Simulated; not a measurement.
# Ni4N6, a composed functional: a self-consistent calculation at fixed positions

Program: an electronic-structure code (development build), plane waves with its own PAW datasets. The cell is a known structure type with other elements put in, at an estimated volume. It was generated, and needn't be a real material.

## Input

Lengths are in Å, energies in eV and positions fractional. Keys for the starting density, mixing and convergence are left out.

```yaml
crystal:
  lattice:
    - [2.50592005, 4.34038014, 0.0]
    - [-2.50592005, 4.34038014, 0.0]
    - [-2.50592005, 1.44679041, 4.56171494]
  atoms:
    - { symbol: Ni, position: [0.35534, 0.28932, 0.06602] }
    - { symbol: Ni, position: [0.14466, 0.71068, 0.43398] }
    - { symbol: Ni, position: [0.64466, 0.71068, 0.93398] }
    - { symbol: Ni, position: [0.85534, 0.28932, 0.56602] }
    - { symbol: "N", position: [0.5556, 0.1944, 0.75] }
    - { symbol: "N", position: [0.25, 0.8056, 0.75] }
    - { symbol: "N", position: [0.9444, 0.5, 0.75] }
    - { symbol: "N", position: [0.4444, 0.8056, 0.25] }
    - { symbol: "N", position: [0.75, 0.1944, 0.25] }
    - { symbol: "N", position: [0.0556, 0.5, 0.25] }
kpoints:
  mp_grid: { grid: [4, 5, 4], shift: [0.0, 0.0, 0.0] }
magnetization:
  spin_polarized: false
scf:
  occupations: { method: gaussian, width: 0.2677 }
  lower_state_search: "off"
hamiltonian:
  pseudopotentials: { kind: paw }
  xc: { exchange: { pbe: 0.47, b88: 0.53 }, correlation: lyp }
basis:
  ecutwfc: 420
```

## Result

- Free energy: -25678.7196 eV per cell, -2567.8720 eV per atom (its zero depends on the PAW datasets)
- Energy extrapolated to zero smearing: -25678.6088 eV per cell
- Valence electrons: 102
- k-points at the start of the run: 42
- Spin: not polarised

Electrons near each atom are the smooth valence density's integral over a sphere (radii in Å: Ni 1.38, N 1.02). The spheres may overlap, only waves up to 11 Å⁻¹ are summed, and the values aren't ionic charges.

| Atom | Electrons |
|---|---|
| Ni 1 | 18.23 |
| Ni 2 | 18.23 |
| Ni 3 | 18.23 |
| Ni 4 | 18.23 |
| N 5 | 4.67 |
| N 6 | 4.67 |
| N 7 | 4.67 |
| N 8 | 4.67 |
| N 9 | 4.67 |
| N 10 | 4.67 |

Long-wave Fourier components of the smooth valence density, as its integral over the cell times exp(-iG·r), in electrons:

| h k l | d, Å | Re | Im |
|---|---|---|---|
| 1 0 -1 | 3.665 | -16.6 | 0.00 |
| 1 1 1 | 3.665 | -16.6 | 0.00 |
| 0 1 0 | 3.665 | -16.6 | 0.00 |
| 0 1 2 | 2.687 | -42.9 | 0.00 |
| 1 0 1 | 2.687 | -42.9 | 0.00 |
| 1 1 -1 | 2.687 | -42.9 | 0.00 |
| 1 -1 -1 | 2.506 | 40.8 | 0.00 |
| 2 1 0 | 2.506 | 40.8 | 0.00 |
| 1 2 1 | 2.506 | 40.8 | 0.00 |
| 0 0 2 | 2.281 | 16.2 | 0.00 |
| 1 -1 0 | 2.196 | -11.8 | 0.00 |
| 1 -1 -2 | 2.196 | 11.8 | 0.00 |
| 2 1 1 | 2.196 | 11.8 | 0.00 |
| 2 1 -1 | 2.196 | -11.8 | 0.00 |

This state isn't known to be the ground state.
